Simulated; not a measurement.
# Tl4Cl4, r2SCAN: a self-consistent calculation at fixed positions

Program: an electronic-structure code (development build), plane waves with its own PAW datasets. The cell is disordered. It was generated, and needn't be a real material.

## Input

Lengths are in Å, energies in eV and positions fractional. Keys for the starting density, mixing and convergence are left out.

```yaml
crystal:
  lattice:
    - [6.033521, 0.226621, 0.546413]
    - [0.655038, 6.419, 0.148682]
    - [-0.164391, 0.310317, 5.834493]
  atoms:
    - { symbol: Tl, position: [0.942358, 0.123191, 0.073698] }
    - { symbol: Tl, position: [0.452974, 0.952211, 0.263536] }
    - { symbol: Tl, position: [0.13546, 0.785107, 0.689274] }
    - { symbol: Tl, position: [0.454652, 0.435003, 0.004938] }
    - { symbol: Cl, position: [0.162815, 0.315338, 0.640849] }
    - { symbol: Cl, position: [0.70052, 0.657928, 0.613893] }
    - { symbol: Cl, position: [0.515024, 0.024814, 0.765656] }
    - { symbol: Cl, position: [0.64791, 0.302424, 0.458231] }
kpoints:
  mp_grid: { grid: [3, 3, 3], shift: [0.5, 0.5, 0.5] }
magnetization:
  spin_polarized: false
scf:
  occupations: { method: gaussian, width: 0.0444 }
  lower_state_search: "off"
hamiltonian:
  pseudopotentials: { kind: paw }
  xc: r2scan
basis:
  ecutwfc: 500
```

## Result

- Free energy: -50171.8401 eV per cell, -6271.4800 eV per atom (its zero depends on the PAW datasets)
- Energy extrapolated to zero smearing: -50171.8401 eV per cell
- Valence electrons: 80
- k-points at the start of the run: 14
- Spin: not polarised

Electrons near each atom are the smooth valence density's integral over a sphere (radii in Å: Tl 1.40, Cl 1.28). The spheres may overlap, only waves up to 11 Å⁻¹ are summed, and the values aren't ionic charges.

| Atom | Electrons |
|---|---|
| Tl 1 | 11.15 |
| Tl 2 | 11.19 |
| Tl 3 | 11.17 |
| Tl 4 | 11.17 |
| Cl 5 | 6.21 |
| Cl 6 | 6.22 |
| Cl 7 | 6.26 |
| Cl 8 | 6.20 |

Long-wave Fourier components of the smooth valence density, as the integral over the cell of the density times exp(-iG·r), in electrons:

| h k l | d, Å | Re | Im |
|---|---|---|---|
| 0 1 0 | 6.377 | 8.92 | -5.30 |
| 1 0 0 | 5.994 | -11.7 | -4.54 |
| 0 0 1 | 5.821 | 1.82 | 7.08 |
| 1 1 0 | 4.698 | 7.98 | -0.50 |
| 0 1 1 | 4.445 | -6.93 | -16.5 |
| 1 0 1 | 4.294 | 5.09 | 6.04 |
| 0 1 -1 | 4.167 | 9.65 | -1.08 |
| 1 -1 0 | 4.098 | -1.72 | -1.75 |
| 1 0 -1 | 4.067 | -6.59 | -9.14 |
| 1 1 1 | 3.829 | 3.99 | 2.23 |
| 1 1 -1 | 3.505 | 18.4 | 3.70 |
| 1 -1 -1 | 3.358 | 4.00 | 6.71 |
| 1 -1 1 | 3.344 | 16.5 | 12.2 |
| 0 2 0 | 3.188 | 1.18 | 5.81 |

This state isn't known to be the ground state.
